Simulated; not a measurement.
# Ga2Na2As4K4, PBE: a self-consistent calculation at fixed positions

Program: an electronic-structure code (development build), plane waves with its own PAW datasets. The cell matches entry 8104487 of the Crystallography Open Database, at 0.978 times its volume per atom.

## Input

Lengths are in Å, energies in eV and positions fractional. Keys for the starting density, mixing and convergence are left out.

```yaml
crystal:
  lattice:
    - [0.0, 0.0, 6.52467]
    - [6.682983, 0.0, 0.0]
    - [3.341491, 7.349336, -3.262335]
  atoms:
    - { symbol: Ga, position: [0.75, 0.5, 1.0] }
    - { symbol: Ga, position: [0.25, 0.5, 0.0] }
    - { symbol: Na, position: [0.25, 0.0, 0.0] }
    - { symbol: Na, position: [0.75, 0.0, 0.0] }
    - { symbol: As, position: [0.59463, 0.60684, 0.18926] }
    - { symbol: As, position: [0.40537, 0.39316, 0.81074] }
    - { symbol: As, position: [0.90537, 0.7961, 0.81074] }
    - { symbol: As, position: [0.09463, 0.2039, 0.18926] }
    - { symbol: K, position: [0.82584, 0.41583, 0.65168] }
    - { symbol: K, position: [0.17416, 0.58417, 0.34832] }
    - { symbol: K, position: [0.67416, 0.06751, 0.34832] }
    - { symbol: K, position: [0.32584, 0.93249, 0.65168] }
kpoints:
  mp_grid: { grid: [3, 3, 3], shift: [0.0, 0.0, 0.5] }
magnetization:
  spin_polarized: false
scf:
  occupations: { method: fermi_dirac }
  lower_state_search: "off"
hamiltonian:
  pseudopotentials: { kind: paw }
  xc: pbe
basis:
  ecutwfc: 420
```

## Result

- Free energy: -36120.5277 eV per cell, -3010.0440 eV per atom (its zero depends on the PAW datasets)
- Energy extrapolated to zero smearing: -36120.5271 eV per cell
- Valence electrons: 140
- k-points at the start of the run: 8
- Spin: not polarised

Electrons near each atom are the smooth valence density's integral over a sphere (radii in Å: Ga 1.40, Na 1.40, As 1.40, K 1.40). The spheres may overlap, only waves up to 11 Å⁻¹ are summed, and the values aren't ionic charges.

| Atom | Electrons |
|---|---|
| Ga 1 | 12.08 |
| Ga 2 | 12.08 |
| Na 3 | 8.36 |
| Na 4 | 8.36 |
| As 5 | 14.13 |
| As 6 | 14.13 |
| As 7 | 14.13 |
| As 8 | 14.13 |
| K 9 | 7.84 |
| K 10 | 7.84 |
| K 11 | 7.84 |
| K 12 | 7.84 |

Long-wave Fourier components of the smooth valence density, as its integral over the cell times exp(-iG·r), in electrons:

| h k l | d, Å | Re | Im |
|---|---|---|---|
| 0 0 1 | 7.349 | 43.5 | 0.00 |
| 0 1 0 | 6.084 | -19.9 | 0.00 |
| 0 1 1 | 6.084 | -19.9 | 0.00 |
| 0 1 -1 | 3.951 | -3.85 | 0.00 |
| 0 1 2 | 3.951 | -3.85 | 0.00 |
| 1 1 1 | 3.941 | -21.9 | 0.00 |
| 1 1 -1 | 3.941 | 21.9 | 0.00 |
| 1 -1 0 | 3.941 | 21.9 | 0.00 |
| 1 -1 -2 | 3.941 | -21.9 | 0.00 |
| 0 0 2 | 3.675 | -6.58 | 0.00 |
| 0 2 1 | 3.341 | -24.4 | 0.00 |
| 2 0 -1 | 3.262 | 32.0 | 0.00 |
| 0 2 0 | 3.042 | 30.9 | 0.00 |
| 0 2 2 | 3.042 | 30.9 | 0.00 |

This state isn't known to be the ground state.
